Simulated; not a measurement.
# S2O8Al2, RPBE: a self-consistent calculation at fixed positions

Program: an electronic-structure code (development build), plane waves with its own PAW datasets. The cell is a known structure type with other elements put in, at an estimated volume. It was generated, and needn't be a real material.

## Input

Lengths are in Å, energies in eV and positions fractional. Keys for the starting density, mixing and convergence are left out.

```yaml
crystal:
  lattice:
    - [2.685463, 4.10238, 0.0]
    - [2.685463, -4.10238, 0.0]
    - [0.0, 0.0, -6.983122]
  atoms:
    - { symbol: S, position: [0.35, 0.65, 0.75] }
    - { symbol: S, position: [0.65, 0.35, 0.25] }
    - { symbol: O, position: [0.25, 0.75, 0.942] }
    - { symbol: O, position: [0.75, 0.25, 0.442] }
    - { symbol: O, position: [0.75, 0.25, 0.058] }
    - { symbol: O, position: [0.25, 0.75, 0.558] }
    - { symbol: Al, position: [0.0, 0.0, 0.0] }
    - { symbol: Al, position: [0.0, 0.0, 0.5] }
    - { symbol: O, position: [0.719, 0.781, 0.75] }
    - { symbol: O, position: [0.281, 0.219, 0.25] }
    - { symbol: O, position: [0.781, 0.719, 0.25] }
    - { symbol: O, position: [0.219, 0.281, 0.75] }
kpoints:
  mp_grid: { grid: [4, 4, 3], shift: [0.5, 0.5, 0.0] }
magnetization:
  spin_polarized: false
scf:
  occupations: { method: fermi_dirac }
  lower_state_search: "off"
hamiltonian:
  pseudopotentials: { kind: paw }
  xc: rpbe
basis:
  ecutwfc: 420
```

## Result

- Free energy: -7440.4420 eV per cell, -620.0368 eV per atom (its zero depends on the PAW datasets)
- Energy extrapolated to zero smearing: -7440.3989 eV per cell
- Valence electrons: 66
- k-points at the start of the run: 12
- Spin: not polarised

Electrons near each atom are the smooth valence density's integral over a sphere (radii in Å: S 1.32, O 0.95, Al 1.40). The spheres may overlap, only waves up to 11 Å⁻¹ are summed, and the values aren't ionic charges.

| Atom | Electrons |
|---|---|
| S 1 | 7.88 |
| S 2 | 7.88 |
| O 3 | 5.80 |
| O 4 | 5.80 |
| O 5 | 5.80 |
| O 6 | 5.80 |
| Al 7 | 1.97 |
| Al 8 | 1.97 |
| O 9 | 5.74 |
| O 10 | 5.74 |
| O 11 | 5.74 |
| O 12 | 5.74 |

Long-wave Fourier components of the smooth valence density, as its integral over the cell times exp(-iG·r), in electrons:

| h k l | d, Å | Re | Im |
|---|---|---|---|
| 0 1 0 | 4.494 | -2.00 | 0.00 |
| 1 0 0 | 4.494 | -2.00 | 0.00 |
| 1 -1 0 | 4.102 | -1.72 | 0.00 |
| 0 1 1 | 3.779 | -12.1 | 0.00 |
| 0 1 -1 | 3.779 | 12.1 | 0.00 |
| 1 0 1 | 3.779 | 12.1 | 0.00 |
| 1 0 -1 | 3.779 | -12.1 | 0.00 |
| 1 -1 1 | 3.537 | -12.8 | 0.00 |
| 1 -1 -1 | 3.537 | 12.8 | 0.00 |
| 0 0 2 | 3.492 | -9.29 | 0.00 |
| 0 1 2 | 2.757 | 2.76 | 0.00 |
| 0 1 -2 | 2.757 | 2.76 | 0.00 |
| 1 0 2 | 2.757 | 2.76 | 0.00 |
| 1 0 -2 | 2.757 | 2.76 | 0.00 |

This state isn't known to be the ground state.
